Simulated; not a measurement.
# RhCe2Cd8, PBE: a self-consistent calculation at fixed positions

Program: an electronic-structure code (development build), plane waves with its own PAW datasets. The cell is a known structure type with other elements put in, then strained and with its atoms displaced. It was generated, and needn't be a real material.

## Input

Lengths are in Å, energies in eV and positions fractional. Keys for the starting density, mixing and convergence are left out.

```yaml
crystal:
  lattice:
    - [4.629288, -0.00836, -0.00796]
    - [-0.00836, 4.543323, 0.00779]
    - [-0.020889, 0.020442, 12.064897]
  atoms:
    - { symbol: Rh, position: [0.997178, 0.004458, 0.001063] }
    - { symbol: Ce, position: [0.007008, 0.98851, 0.308152] }
    - { symbol: Ce, position: [0.017586, 0.995184, 0.692124] }
    - { symbol: Cd, position: [0.512939, 0.983899, 0.498307] }
    - { symbol: Cd, position: [0.998299, 0.49313, 0.500152] }
    - { symbol: Cd, position: [0.501324, 0.0269, 0.127142] }
    - { symbol: Cd, position: [0.006514, 0.509464, 0.120633] }
    - { symbol: Cd, position: [0.486844, 0.005882, 0.885332] }
    - { symbol: Cd, position: [0.989976, 0.523922, 0.874401] }
    - { symbol: Cd, position: [0.514689, 0.486424, 0.304934] }
    - { symbol: Cd, position: [0.501866, 0.488602, 0.69491] }
kpoints:
  mp_grid: { grid: [4, 4, 2], shift: [0.0, 0.0, 0.0] }
magnetization:
  spin_polarized: false
scf:
  occupations: { method: fermi_dirac }
  lower_state_search: "off"
hamiltonian:
  pseudopotentials: { kind: paw }
  xc: pbe
basis:
  ecutwfc: 420
```

## Result

- Free energy: -85591.0718 eV per cell, -7781.0065 eV per atom (its zero depends on the PAW datasets)
- Energy extrapolated to zero smearing: -85590.7171 eV per cell
- Valence electrons: 201
- k-points at the start of the run: 20
- Spin: not polarised

Electrons near each atom are the smooth valence density's integral over a sphere (radii in Å: Rh 1.40, Ce 1.40, Cd 1.40). The spheres may overlap, only waves up to 11 Å⁻¹ are summed, and the values aren't ionic charges.

| Atom | Electrons |
|---|---|
| Rh 1 | 16.30 |
| Ce 2 | 9.35 |
| Ce 3 | 9.34 |
| Cd 4 | 18.76 |
| Cd 5 | 18.77 |
| Cd 6 | 18.83 |
| Cd 7 | 18.85 |
| Cd 8 | 18.83 |
| Cd 9 | 18.84 |
| Cd 10 | 18.79 |
| Cd 11 | 18.78 |

Long-wave Fourier components of the smooth valence density, as its integral over the cell times exp(-iG·r), in electrons:

| h k l | d, Å | Re | Im |
|---|---|---|---|
| 0 0 1 | 12.065 | 12.4 | -0.97 |
| 0 0 2 | 6.032 | 12.3 | 0.03 |
| 1 0 0 | 4.629 | -3.83 | 1.44 |
| 0 1 0 | 4.543 | -4.07 | -1.17 |
| 1 0 -1 | 4.327 | 17.5 | -3.43 |
| 1 0 1 | 4.317 | 20.5 | -0.78 |
| 0 1 1 | 4.257 | 17.1 | -1.94 |
| 0 1 -1 | 4.247 | 22.1 | 0.64 |
| 0 0 3 | 4.022 | -21.2 | 0.69 |
| 1 0 -2 | 3.679 | 27.2 | 1.14 |
| 1 0 2 | 3.666 | 24.6 | 0.65 |
| 0 1 2 | 3.635 | 23.9 | 2.37 |
| 0 1 -2 | 3.623 | 30.7 | 1.50 |
| 1 -1 0 | 3.248 | -34.5 | -8.65 |

This state isn't known to be the ground state.
